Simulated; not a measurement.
# Ta2Se4Pb2, a composed functional: a self-consistent calculation at fixed positions

Program: an electronic-structure code (development build), plane waves with its own PAW datasets. The cell is strained, with displaced atoms. It was generated, and needn't be a real material.

## Input

Lengths are in Å, energies in eV and positions fractional. Keys for the starting density, mixing and convergence are left out.

```yaml
crystal:
  lattice:
    - [5.287964, 3.127145, -0.068862]
    - [-1.619089, 2.878482, 0.044031]
    - [3.300103, 0.173945, 9.483327]
  atoms:
    - { symbol: Ta, position: [0.402157, 0.291347, 0.4826] }
    - { symbol: Ta, position: [0.89212, 0.706679, 0.518313] }
    - { symbol: Se, position: [0.349291, 0.676217, 0.307242] }
    - { symbol: Se, position: [0.88439, 0.088777, 0.291033] }
    - { symbol: Se, position: [0.187035, 0.948722, 0.697578] }
    - { symbol: Se, position: [0.633545, 0.346584, 0.715031] }
    - { symbol: Pb, position: [0.942102, 0.128362, 0.04373] }
    - { symbol: Pb, position: [0.545306, 0.495419, 0.957508] }
kpoints:
  mp_grid: { grid: [3, 6, 2], shift: [0.5, 0.5, 0.0] }
magnetization:
  spin_polarized: false
scf:
  occupations: { method: gaussian, width: 0.0927 }
  lower_state_search: "off"
hamiltonian:
  pseudopotentials: { kind: paw }
  xc:
    exchange: { pbe: { weight: 1.0, kappa: 0.624, mu: 0.2212 } }
    correlation: pbesol
basis:
  ecutwfc: 420
```

## Result

- Free energy: -65610.9219 eV per cell, -8201.3652 eV per atom (its zero depends on the PAW datasets)
- Energy extrapolated to zero smearing: -65610.9085 eV per cell
- Valence electrons: 118
- k-points at the start of the run: 18
- Spin: not polarised

Electrons near each atom are the smooth valence density's integral over a sphere (radii in Å: Ta 1.40, Se 1.40, Pb 1.40). The spheres may overlap, only waves up to 11 Å⁻¹ are summed, and the values aren't ionic charges.

| Atom | Electrons |
|---|---|
| Ta 1 | 11.12 |
| Ta 2 | 10.89 |
| Se 3 | 15.22 |
| Se 4 | 15.17 |
| Se 5 | 15.01 |
| Se 6 | 15.32 |
| Pb 7 | 12.11 |
| Pb 8 | 12.19 |

Long-wave Fourier components of the smooth valence density, as the integral over the cell of the density times exp(-iG·r), in electrons:

| h k l | d, Å | Re | Im |
|---|---|---|---|
| 0 0 1 | 9.536 | -16.4 | 0.27 |
| 1 0 0 | 5.885 | -2.39 | 3.15 |
| 1 0 1 | 5.806 | -0.12 | -0.35 |
| 0 0 2 | 4.768 | -8.07 | 1.29 |
| 1 0 -1 | 4.468 | 1.18 | 18.7 |
| 1 0 2 | 4.367 | 2.78 | -5.57 |
| 1 0 -2 | 3.274 | -1.32 | 15.8 |
| 0 1 0 | 3.267 | 2.67 | -7.65 |
| 0 1 -1 | 3.238 | -7.82 | -2.62 |
| 1 0 3 | 3.207 | -3.37 | -3.85 |
| 0 0 3 | 3.179 | 32.2 | -1.77 |
| 2 0 1 | 3.070 | 52.7 | -19.8 |
| 0 1 1 | 2.962 | 4.70 | -10.3 |
| 2 0 0 | 2.942 | 4.21 | 15.7 |

This state isn't known to be the ground state.
